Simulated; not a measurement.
# Co2Ge2La2, PBE: a self-consistent calculation at fixed positions

Program: an electronic-structure code (development build), plane waves with its own PAW datasets. The cell is a known structure type with other elements put in, then strained and with its atoms displaced. It was generated, and needn't be a real material.

## Input

Lengths are in Å, energies in eV and positions fractional. Keys for the starting density, mixing and convergence are left out.

```yaml
crystal:
  lattice:
    - [4.199086, 0.005332, -0.04413]
    - [0.005332, 4.428521, 0.028888]
    - [-0.07265, 0.047557, 6.542641]
  atoms:
    - { symbol: Co, position: [0.985833, 0.992503, 0.000816] }
    - { symbol: Co, position: [0.444055, 0.509105, 0.035241] }
    - { symbol: Ge, position: [0.020794, 0.492854, 0.822397] }
    - { symbol: Ge, position: [0.461642, 0.01306, 0.191127] }
    - { symbol: La, position: [0.948434, 0.520669, 0.318763] }
    - { symbol: La, position: [0.504194, 0.036954, 0.653206] }
kpoints:
  mp_grid: { grid: [4, 4, 3], shift: [0.0, 0.5, 0.5] }
magnetization:
  spin_polarized: false
scf:
  occupations: { method: gaussian, width: 0.0143 }
  lower_state_search: "off"
hamiltonian:
  pseudopotentials: { kind: paw }
  xc: pbe
basis:
  ecutwfc: 420
```

## Result

- Free energy: -31345.0553 eV per cell, -5224.1759 eV per atom (its zero depends on the PAW datasets)
- Energy extrapolated to zero smearing: -31345.0550 eV per cell
- Valence electrons: 84
- k-points at the start of the run: 24
- Spin: not polarised

Electrons near each atom are the smooth valence density's integral over a sphere (radii in Å: Co 1.39, Ge 1.40, La 1.40). The spheres may overlap, only waves up to 11 Å⁻¹ are summed, and the values aren't ionic charges.

| Atom | Electrons |
|---|---|
| Co 1 | 16.77 |
| Co 2 | 16.88 |
| Ge 3 | 13.17 |
| Ge 4 | 13.28 |
| La 5 | 8.38 |
| La 6 | 8.26 |

Long-wave Fourier components of the smooth valence density, as the integral over the cell of the density times exp(-iG·r), in electrons:

| h k l | d, Å | Re | Im |
|---|---|---|---|
| 0 0 1 | 6.541 | 33.1 | -4.79 |
| 0 1 0 | 4.428 | -0.18 | -0.60 |
| 1 0 0 | 4.198 | 0.76 | -5.74 |
| 0 1 1 | 3.691 | 0.22 | -6.16 |
| 0 1 -1 | 3.644 | -2.70 | 8.84 |
| 1 0 -1 | 3.568 | 3.66 | -18.8 |
| 1 0 1 | 3.499 | 2.08 | 7.50 |
| 0 0 2 | 3.271 | 6.38 | -5.41 |
| 1 1 0 | 3.051 | -2.58 | 4.98 |
| 1 -1 0 | 3.043 | -2.17 | 1.60 |
| 1 -1 -1 | 2.786 | 23.0 | 8.34 |
| 1 1 -1 | 2.771 | 21.9 | 6.72 |
| 1 1 1 | 2.758 | 16.7 | 2.69 |
| 1 -1 1 | 2.732 | 15.0 | 3.39 |

This state isn't known to be the ground state. Spin polarisation was switched off, and a magnetic state may lie much lower.
